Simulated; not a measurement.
# Pt10Gd2, r2SCAN +U: a self-consistent calculation at fixed positions

Program: an electronic-structure code (development build), plane waves with its own PAW datasets. The cell is a known structure type with other elements put in, at an estimated volume. It was generated, and needn't be a real material.

## Input

Lengths are in Å, energies in eV and positions fractional. Keys for the starting density, mixing and convergence are left out.

```yaml
crystal:
  lattice:
    - [5.29436962, 0.0, 4.30774968]
    - [-2.64718481, 4.58506372, 0.0]
    - [5.29436962, 0.0, -4.30774968]
  atoms:
    - { symbol: Pt, position: [0.16665, 0.6667, 0.16665] }
    - { symbol: Pt, position: [0.66665, 0.6667, 0.66665] }
    - { symbol: Pt, position: [0.3333, 0.3333, 0.3333] }
    - { symbol: Pt, position: [0.8333, 0.3333, 0.8333] }
    - { symbol: Pt, position: [0.0, 0.0, 0.5] }
    - { symbol: Pt, position: [0.5, 0.0, 0.0] }
    - { symbol: Pt, position: [0.0, 0.5, 0.5] }
    - { symbol: Pt, position: [0.5, 0.5, 0.0] }
    - { symbol: Pt, position: [0.25, 0.5, 0.75] }
    - { symbol: Pt, position: [0.75, 0.5, 0.25] }
    - { symbol: Gd, position: [0.0, 0.0, 0.0] }
    - { symbol: Gd, position: [0.5, 0.0, 0.5] }
kpoints:
  mp_grid: { grid: [3, 4, 3], shift: [0.5, 0.0, 0.5] }
magnetization:
  spin_polarized: true
scf:
  occupations: { method: fermi_dirac, width: 0.0456 }
hamiltonian:
  pseudopotentials: { kind: paw }
  xc: r2scan
  hubbard:
    projectors: all-electron-ortho-atomic
    sites: [{ species: Gd, l: f, u_eff: 4.24 }]
basis:
  ecutwfc: 500
```

## Result

- Free energy: -144068.7800 eV per cell, -12005.7317 eV per atom (its zero depends on the PAW datasets)
- Energy extrapolated to zero smearing: -144068.7597 eV per cell
- Valence electrons: 216
- k-points at the start of the run: 14
- Spin: collinear

Electrons near each atom are the smooth valence density's integral over a sphere (radii in Å: Pt 1.40, Gd 1.40). The spheres may overlap, only waves up to 11 Å⁻¹ are summed, and the values aren't ionic charges. The spin moments are the program's own, from other spheres that don't overlap.

| Atom | Electrons | Spin moment, μB |
|---|---|---|
| Pt 1 | 17.27 | -0.04 |
| Pt 2 | 17.27 | -0.04 |
| Pt 3 | 17.27 | -0.04 |
| Pt 4 | 17.27 | -0.04 |
| Pt 5 | 17.29 | -0.02 |
| Pt 6 | 17.29 | -0.02 |
| Pt 7 | 17.30 | -0.02 |
| Pt 8 | 17.30 | -0.02 |
| Pt 9 | 17.29 | -0.02 |
| Pt 10 | 17.29 | -0.02 |
| Gd 11 | 15.58 | 7.08 |
| Gd 12 | 15.58 | 7.08 |

Long-wave Fourier components of the smooth valence density, as its integral over the cell times exp(-iG·r), in electrons:

| h k l | d, Å | Re | Im |
|---|---|---|---|
| 0 1 0 | 4.585 | -30.1 | 0.00 |
| 1 0 1 | 4.585 | -30.1 | -0.01 |
| 1 -1 1 | 4.585 | -30.1 | -0.01 |
| 1 0 -1 | 4.308 | -1.18 | 0.00 |
| 1 1 -1 | 3.139 | 21.4 | 0.00 |
| 1 -1 -1 | 3.139 | 21.4 | 0.00 |
| 0 0 2 | 3.139 | 21.4 | -0.01 |
| 0 1 -2 | 3.139 | 21.4 | 0.01 |
| 2 0 0 | 3.139 | 21.4 | -0.01 |
| 2 -1 0 | 3.139 | 21.4 | -0.01 |
| 1 -2 1 | 2.647 | 37.0 | 0.01 |
| 1 1 1 | 2.647 | 37.0 | 0.01 |
| 2 -1 2 | 2.647 | 37.0 | 0.02 |
| 0 2 0 | 2.292 | 47.1 | 0.00 |

This state isn't known to be the ground state.
